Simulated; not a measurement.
# K2Al2Si2O8, r2SCAN: a self-consistent calculation at fixed positions

Program: an electronic-structure code (development build), plane waves with its own PAW datasets. The cell is strained, with displaced atoms. It was generated, and needn't be a real material.

## Input

Lengths are in Å, energies in eV and positions fractional. Keys for the starting density, mixing and convergence are left out.

```yaml
crystal:
  lattice:
    - [5.241819, -0.075595, 0.040925]
    - [-2.686377, 4.576148, 0.02353]
    - [0.069012, 0.085661, 9.182993]
  atoms:
    - { symbol: K, position: [0.992559, 0.986735, 0.267835] }
    - { symbol: K, position: [0.9833, 0.001853, 0.748982] }
    - { symbol: Al, position: [0.308351, 0.649076, 0.068926] }
    - { symbol: Al, position: [0.667384, 0.345706, 0.55395] }
    - { symbol: Si, position: [0.339424, 0.665561, 0.447482] }
    - { symbol: Si, position: [0.655621, 0.319456, 0.936169] }
    - { symbol: O, position: [0.352034, 0.663151, 0.237814] }
    - { symbol: O, position: [0.679378, 0.341899, 0.741384] }
    - { symbol: O, position: [0.610278, 0.015954, 0.991215] }
    - { symbol: O, position: [0.571905, 0.609449, 0.493321] }
    - { symbol: O, position: [0.990817, 0.588832, 0.001163] }
    - { symbol: O, position: [0.407369, 0.991904, 0.494749] }
    - { symbol: O, position: [0.414397, 0.369906, 0.990326] }
    - { symbol: O, position: [0.013894, 0.426757, 0.507278] }
kpoints:
  mp_grid: { grid: [4, 4, 2], shift: [0.0, 0.5, 0.5] }
magnetization:
  spin_polarized: false
scf:
  occupations: { method: fermi_dirac }
  lower_state_search: "off"
hamiltonian:
  pseudopotentials: { kind: paw }
  xc: r2scan
basis:
  ecutwfc: 500
```

## Result

- Free energy: -10010.8679 eV per cell, -715.0620 eV per atom (its zero depends on the PAW datasets)
- Energy extrapolated to zero smearing: -10010.8679 eV per cell
- Valence electrons: 80
- k-points at the start of the run: 16
- Spin: not polarised

Electrons near each atom are the smooth valence density's integral over a sphere (radii in Å: K 1.40, Al 1.40, Si 1.40, O 0.95). The spheres may overlap, only waves up to 11 Å⁻¹ are summed, and the values aren't ionic charges.

| Atom | Electrons |
|---|---|
| K 1 | 7.80 |
| K 2 | 7.80 |
| Al 3 | 4.73 |
| Al 4 | 4.62 |
| Si 5 | 7.32 |
| Si 6 | 7.20 |
| O 7 | 5.87 |
| O 8 | 5.85 |
| O 9 | 5.92 |
| O 10 | 6.05 |
| O 11 | 5.91 |
| O 12 | 5.92 |
| O 13 | 5.96 |
| O 14 | 5.98 |

Long-wave Fourier components of the smooth valence density, as the integral over the cell of the density times exp(-iG·r), in electrons:

| h k l | d, Å | Re | Im |
|---|---|---|---|
| 0 0 1 | 9.181 | -0.85 | 0.58 |
| 1 -1 0 | 4.596 | -2.69 | 0.66 |
| 0 0 2 | 4.590 | 13.5 | 2.34 |
| 0 1 0 | 4.536 | -2.38 | 0.13 |
| 1 0 0 | 4.481 | -3.07 | 1.36 |
| 1 -1 1 | 4.116 | 9.44 | -4.38 |
| 1 -1 -1 | 4.103 | -10.6 | -2.42 |
| 0 1 1 | 4.099 | 11.9 | -3.72 |
| 1 0 1 | 4.064 | -11.3 | 3.24 |
| 0 1 -1 | 4.036 | -11.7 | -3.42 |
| 1 0 -1 | 3.991 | 10.8 | 1.46 |
| 0 1 2 | 3.258 | -12.2 | 1.51 |
| 1 -1 2 | 3.254 | -13.9 | 1.13 |
| 1 0 2 | 3.244 | -13.7 | -2.16 |

This state isn't known to be the ground state.
